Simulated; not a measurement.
# F6TiZn, r2SCAN +U: a self-consistent calculation at fixed positions

Program: an electronic-structure code (development build), plane waves with its own PAW datasets. The cell is a known structure type with other elements put in, at an estimated volume. It was generated, and needn't be a real material.

## Input

Lengths are in Å, energies in eV and positions fractional. Keys for the starting density, mixing and convergence are left out.

```yaml
crystal:
  lattice:
    - [2.51657897, 4.35883612, 0.0]
    - [-2.51657897, 4.35883612, 0.0]
    - [0.0, -2.90589108, 4.63999113]
  atoms:
    - { symbol: F, position: [0.244, 0.624, 0.775] }
    - { symbol: F, position: [0.907, 0.244, 0.775] }
    - { symbol: F, position: [0.624, 0.907, 0.775] }
    - { symbol: F, position: [0.756, 0.376, 0.225] }
    - { symbol: F, position: [0.093, 0.756, 0.225] }
    - { symbol: F, position: [0.376, 0.093, 0.225] }
    - { symbol: Ti, position: [0.0, 0.0, 0.0] }
    - { symbol: Zn, position: [0.5, 0.5, 0.5] }
kpoints:
  mp_grid: { grid: [4, 4, 4], shift: [0.0, 0.0, 0.0] }
magnetization:
  spin_polarized: true
scf:
  occupations: { method: fermi_dirac, width: 0.0534 }
hamiltonian:
  pseudopotentials: { kind: paw }
  xc: r2scan
  hubbard:
    projectors: all-electron-ortho-atomic
    sites: [{ species: Ti, l: d, u_eff: 3.72 }]
basis:
  ecutwfc: 500
```

## Result

- Free energy: -10694.3841 eV per cell, -1336.7980 eV per atom (its zero depends on the PAW datasets)
- Energy extrapolated to zero smearing: -10694.3841 eV per cell
- Valence electrons: 66
- k-points at the start of the run: 36 (the crystal's symmetry wasn't imposed)
- Spin: collinear, with every site's spin moment under 0.01 μB

Electrons near each atom are the smooth valence density's integral over a sphere (radii in Å: F 0.96, Ti 1.40, Zn 1.40). The spheres may overlap, only waves up to 11 Å⁻¹ are summed, and the values aren't ionic charges.

| Atom | Electrons |
|---|---|
| F 1 | 6.76 |
| F 2 | 6.76 |
| F 3 | 6.76 |
| F 4 | 6.76 |
| F 5 | 6.76 |
| F 6 | 6.76 |
| Ti 7 | 12.14 |
| Zn 8 | 11.08 |

Eigenvalues of the Hubbard occupation matrices (spin up; spin down):

- Ti 7 3d: 0.14 0.14 0.14 0.25 0.25; 0.14 0.14 0.14 0.25 0.25

Long-wave Fourier components of the smooth valence density, as its integral over the cell times exp(-iG·r), in electrons:

| h k l | d, Å | Re | Im |
|---|---|---|---|
| 0 0 1 | 4.640 | 5.14 | 0.00 |
| 0 1 0 | 4.160 | 1.00 | 0.00 |
| 1 0 0 | 4.160 | 1.00 | 0.00 |
| 1 1 -1 | 4.160 | 1.00 | 0.00 |
| 0 1 -1 | 3.694 | 20.4 | 0.00 |
| 1 0 -1 | 3.694 | 20.4 | 0.00 |
| 1 1 0 | 3.694 | 20.4 | 0.00 |
| 0 1 1 | 2.720 | 12.0 | 0.00 |
| 1 0 1 | 2.720 | 12.0 | 0.00 |
| 1 1 -2 | 2.720 | 12.0 | 0.00 |
| 1 -1 0 | 2.517 | -0.65 | 0.00 |
| 1 2 -1 | 2.517 | -0.65 | 0.00 |
| 2 1 -1 | 2.517 | -0.65 | 0.00 |
| 0 1 -2 | 2.346 | -2.36 | 0.00 |

This state isn't known to be the ground state.
